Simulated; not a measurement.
# P8I16, r2SCAN: a self-consistent calculation at fixed positions

Program: an electronic-structure code (development build), plane waves with its own PAW datasets. The cell is a crystal's, with a point defect. It was generated, and needn't be a real material.

## Input

Lengths are in Å, energies in eV and positions fractional. Keys for the starting density, mixing and convergence are left out.

```yaml
crystal:
  lattice:
    - [8.857371, -0.167176, 0.026849]
    - [1.738368, 14.021074, 0.003195]
    - [2.032746, 0.865616, 7.001676]
  atoms:
    - { symbol: P, position: [0.306917, 0.065645, 0.965046] }
    - { symbol: P, position: [0.305464, 0.571107, 0.961839] }
    - { symbol: P, position: [0.80471, 0.067815, 0.960363] }
    - { symbol: P, position: [0.802246, 0.570168, 0.962852] }
    - { symbol: P, position: [0.191142, 0.430816, 0.035427] }
    - { symbol: P, position: [0.189699, 0.928403, 0.043875] }
    - { symbol: P, position: [0.697766, 0.433248, 0.032322] }
    - { symbol: I, position: [0.700585, 0.924593, 0.026436] }
    - { symbol: I, position: [0.2227, 0.117582, 0.65199] }
    - { symbol: I, position: [0.22044, 0.612651, 0.664886] }
    - { symbol: I, position: [0.70946, 0.115094, 0.666313] }
    - { symbol: I, position: [0.718137, 0.616663, 0.662615] }
    - { symbol: I, position: [0.28404, 0.387357, 0.332288] }
    - { symbol: I, position: [0.276128, 0.885458, 0.349588] }
    - { symbol: I, position: [0.774783, 0.386589, 0.329393] }
    - { symbol: I, position: [0.777619, 0.885571, 0.339139] }
    - { symbol: I, position: [0.090549, 0.147485, 0.204882] }
    - { symbol: I, position: [0.09562, 0.650126, 0.203281] }
    - { symbol: P, position: [0.584127, 0.15333, 0.196086] }
    - { symbol: I, position: [0.58843, 0.657113, 0.194978] }
    - { symbol: I, position: [0.409935, 0.345956, 0.806683] }
    - { symbol: I, position: [0.412397, 0.849061, 0.798385] }
    - { symbol: I, position: [0.921949, 0.348095, 0.795278] }
    - { symbol: I, position: [0.909161, 0.845811, 0.809573] }
kpoints:
  mp_grid: { grid: [2, 2, 3], shift: [0.0, 0.0, 0.5] }
magnetization:
  spin_polarized: false
scf:
  occupations: { method: cold, width: 0.0639 }
  lower_state_search: "off"
hamiltonian:
  pseudopotentials: { kind: paw }
  xc: r2scan
total_charge: -1
basis:
  ecutwfc: 500
```

## Result

- Free energy: -126508.5088 eV per cell, -5271.1879 eV per atom (its zero depends on the PAW datasets)
- Energy extrapolated to zero smearing: -126508.5051 eV per cell
- Valence electrons: 313
- k-points at the start of the run: 8
- Spin: not polarised

Electrons near each atom are the smooth valence density's integral over a sphere (radii in Å: P 1.39, I 1.40). The spheres may overlap, only waves up to 11 Å⁻¹ are summed, and the values aren't ionic charges.

| Atom | Electrons |
|---|---|
| P 1 | 4.39 |
| P 2 | 4.48 |
| P 3 | 4.58 |
| P 4 | 4.53 |
| P 5 | 4.43 |
| P 6 | 4.40 |
| P 7 | 4.53 |
| I 8 | 15.50 |
| I 9 | 15.05 |
| I 10 | 15.10 |
| I 11 | 15.08 |
| I 12 | 15.09 |
| I 13 | 15.08 |
| I 14 | 15.08 |
| I 15 | 15.10 |
| I 16 | 15.21 |
| I 17 | 15.07 |
| I 18 | 15.09 |
| P 19 | 3.96 |
| I 20 | 15.09 |
| I 21 | 15.07 |
| I 22 | 15.07 |
| I 23 | 15.06 |
| I 24 | 15.27 |

Long-wave Fourier components of the smooth valence density, as its integral over the cell times exp(-iG·r), in electrons:

| h k l | d, Å | Re | Im |
|---|---|---|---|
| 0 1 0 | 13.936 | 3.99 | 15.7 |
| 1 0 0 | 8.493 | 4.02 | 3.30 |
| 1 1 0 | 7.473 | -9.45 | -1.63 |
| 1 -1 0 | 7.050 | 12.6 | 15.4 |
| 0 0 1 | 6.996 | 13.4 | 8.33 |
| 0 2 0 | 6.968 | 5.89 | 19.0 |
| 0 1 1 | 6.600 | 14.7 | 12.3 |
| 1 0 1 | 6.282 | -4.32 | 2.21 |
| 1 1 1 | 6.114 | -16.1 | 3.96 |
| 0 1 -1 | 5.954 | -3.13 | 3.67 |
| 1 2 0 | 5.569 | -17.6 | -3.07 |
| 1 -1 1 | 5.406 | 10.0 | 1.67 |
| 0 2 1 | 5.287 | 14.3 | 7.17 |
| 1 -2 0 | 5.221 | 10.7 | 16.2 |

This state isn't known to be the ground state.
